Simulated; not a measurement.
# Na5ReO6, r2SCAN: a self-consistent calculation at fixed positions

Program: an electronic-structure code (development build), plane waves with its own PAW datasets. The cell is strained, with displaced atoms. It was generated, and needn't be a real material.

## Input

Lengths are in Å, energies in eV and positions fractional. Keys for the starting density, mixing and convergence are left out.

```yaml
crystal:
  lattice:
    - [2.791965, 4.271121, 0.051031]
    - [2.80409, -4.27902, 0.009085]
    - [1.922709, -0.027939, -5.320883]
  atoms:
    - { symbol: Na, position: [0.669385, 0.353602, 0.004269] }
    - { symbol: Na, position: [0.319933, 0.65732, 0.01273] }
    - { symbol: Na, position: [0.826136, 0.178042, 0.507376] }
    - { symbol: Na, position: [0.183078, 0.831356, 0.517886] }
    - { symbol: Na, position: [0.517042, 0.521203, 0.498345] }
    - { symbol: Re, position: [0.000811, 0.989692, 0.991606] }
    - { symbol: O, position: [0.647664, 0.921218, 0.216903] }
    - { symbol: O, position: [0.051938, 0.33797, 0.796044] }
    - { symbol: O, position: [0.353024, 0.074307, 0.792654] }
    - { symbol: O, position: [0.92807, 0.659709, 0.209131] }
    - { symbol: O, position: [0.812927, 0.803681, 0.789949] }
    - { symbol: O, position: [0.186592, 0.205761, 0.196976] }
kpoints:
  mp_grid: { grid: [4, 4, 4], shift: [0.5, 0.5, 0.5] }
magnetization:
  spin_polarized: false
scf:
  occupations: { method: fermi_dirac }
  lower_state_search: "off"
hamiltonian:
  pseudopotentials: { kind: paw }
  xc: r2scan
basis:
  ecutwfc: 500
```

## Result

- Free energy: -21740.3404 eV per cell, -1811.6950 eV per atom (its zero depends on the PAW datasets)
- Energy extrapolated to zero smearing: -21740.3404 eV per cell
- Valence electrons: 96
- k-points at the start of the run: 32
- Spin: not polarised

Electrons near each atom are the smooth valence density's integral over a sphere (radii in Å: Na 1.40, Re 1.40, O 0.95). The spheres may overlap, only waves up to 11 Å⁻¹ are summed, and the values aren't ionic charges.

| Atom | Electrons |
|---|---|
| Na 1 | 8.84 |
| Na 2 | 8.87 |
| Na 3 | 8.58 |
| Na 4 | 8.57 |
| Na 5 | 8.60 |
| Re 6 | 16.00 |
| O 7 | 5.84 |
| O 8 | 5.89 |
| O 9 | 5.89 |
| O 10 | 5.93 |
| O 11 | 5.90 |
| O 12 | 5.83 |

Long-wave Fourier components of the smooth valence density, as the integral over the cell of the density times exp(-iG·r), in electrons:

| h k l | d, Å | Re | Im |
|---|---|---|---|
| 0 0 1 | 5.341 | 12.9 | 0.86 |
| 1 0 0 | 4.496 | 10.6 | 0.97 |
| 0 1 0 | 4.493 | 8.67 | 1.73 |
| 1 -1 0 | 4.275 | 9.08 | -0.66 |
| 0 1 1 | 4.056 | 7.18 | 1.44 |
| 1 0 1 | 4.029 | 9.30 | 0.35 |
| 1 -1 -1 | 3.353 | 3.81 | -0.88 |
| 1 -1 1 | 3.322 | 7.11 | -1.75 |
| 1 0 -1 | 3.050 | 2.23 | -2.84 |
| 0 1 -1 | 3.038 | -1.19 | -2.22 |
| 1 1 1 | 2.756 | -1.63 | 3.44 |
| 0 0 2 | 2.671 | 16.6 | -2.39 |
| 0 1 2 | 2.652 | -3.64 | 1.33 |
| 1 1 0 | 2.642 | 17.4 | -2.24 |

This state isn't known to be the ground state.
